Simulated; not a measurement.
# Rb2Ga14, r2SCAN: a self-consistent calculation at fixed positions

Program: an electronic-structure code (development build), plane waves with its own PAW datasets. The cell is a known structure type with other elements put in, at an estimated volume, with no exact symmetry. It was generated, and needn't be a real material.

## Input

Lengths are in Å, energies in eV and positions fractional. Keys for the starting density, mixing and convergence are left out.

```yaml
crystal:
  lattice:
    - [6.48353406, -0.18306698, -0.01551044]
    - [-3.4003071, 5.75049337, -0.04855987]
    - [-3.31698394, 1.88406153, 9.04199438]
  atoms:
    - { symbol: Rb, position: [0.215013, 0.799194, 0.596296] }
    - { symbol: Rb, position: [0.789915, 0.175889, 0.403875] }
    - { symbol: Ga, position: [0.199152, 0.873062, 0.928965] }
    - { symbol: Ga, position: [0.187633, 0.441794, 0.939373] }
    - { symbol: Ga, position: [0.552524, 0.765821, 0.927293] }
    - { symbol: Ga, position: [0.79515, 0.174763, 0.04502] }
    - { symbol: Ga, position: [0.397756, 0.150123, 0.070773] }
    - { symbol: Ga, position: [0.815879, 0.581731, 0.047141] }
    - { symbol: Ga, position: [0.463295, 0.554587, 0.367635] }
    - { symbol: Ga, position: [0.582625, 0.480183, 0.645676] }
    - { symbol: Ga, position: [0.210205, 0.777329, 0.243414] }
    - { symbol: Ga, position: [0.202674, 0.186546, 0.222205] }
    - { symbol: Ga, position: [0.799651, 0.769842, 0.234935] }
    - { symbol: Ga, position: [0.757361, 0.212812, 0.779689] }
    - { symbol: Ga, position: [0.19449, 0.258905, 0.758266] }
    - { symbol: Ga, position: [0.784814, 0.803963, 0.762929] }
kpoints:
  mp_grid: { grid: [4, 3, 2], shift: [0.5, 0.0, 0.0] }
magnetization:
  spin_polarized: false
scf:
  occupations: { method: fermi_dirac, width: 0.031 }
  lower_state_search: "off"
hamiltonian:
  pseudopotentials: { kind: paw }
  xc: r2scan
basis:
  ecutwfc: 500
```

## Result

- Free energy: -59620.1222 eV per cell, -3726.2576 eV per atom (its zero depends on the PAW datasets)
- Energy extrapolated to zero smearing: -59620.1167 eV per cell
- Valence electrons: 200
- k-points at the start of the run: 12
- Spin: not polarised

Electrons near each atom are the smooth valence density's integral over a sphere (radii in Å: Rb 1.40, Ga 1.40). The spheres may overlap, only waves up to 11 Å⁻¹ are summed, and the values aren't ionic charges.

| Atom | Electrons |
|---|---|
| Rb 1 | 7.50 |
| Rb 2 | 7.50 |
| Ga 3 | 12.33 |
| Ga 4 | 12.39 |
| Ga 5 | 12.41 |
| Ga 6 | 12.25 |
| Ga 7 | 12.45 |
| Ga 8 | 12.25 |
| Ga 9 | 12.11 |
| Ga 10 | 12.26 |
| Ga 11 | 12.19 |
| Ga 12 | 12.19 |
| Ga 13 | 12.16 |
| Ga 14 | 12.20 |
| Ga 15 | 12.11 |
| Ga 16 | 12.28 |

Long-wave Fourier components of the smooth valence density, as the integral over the cell of the density times exp(-iG·r), in electrons:

| h k l | d, Å | Re | Im |
|---|---|---|---|
| 0 0 1 | 9.052 | 47.3 | 3.66 |
| 1 -1 -1 | 5.629 | 2.76 | -2.21 |
| 0 1 0 | 5.556 | -3.08 | 4.81 |
| 1 0 0 | 5.363 | -5.63 | 0.58 |
| 1 -1 0 | 5.313 | 21.0 | -1.09 |
| 0 1 1 | 5.180 | 20.0 | -8.01 |
| 1 0 -1 | 5.114 | 20.7 | -0.05 |
| 0 0 2 | 4.526 | -16.7 | 4.71 |
| 0 1 -1 | 4.388 | 2.86 | 1.85 |
| 1 -1 -2 | 4.381 | 4.77 | 2.50 |
| 1 0 1 | 4.237 | -2.32 | -4.47 |
| 1 -1 1 | 3.962 | -22.8 | -2.84 |
| 1 0 -2 | 3.889 | -18.9 | 1.92 |
| 0 1 2 | 3.876 | -20.9 | -3.57 |

This state isn't known to be the ground state.
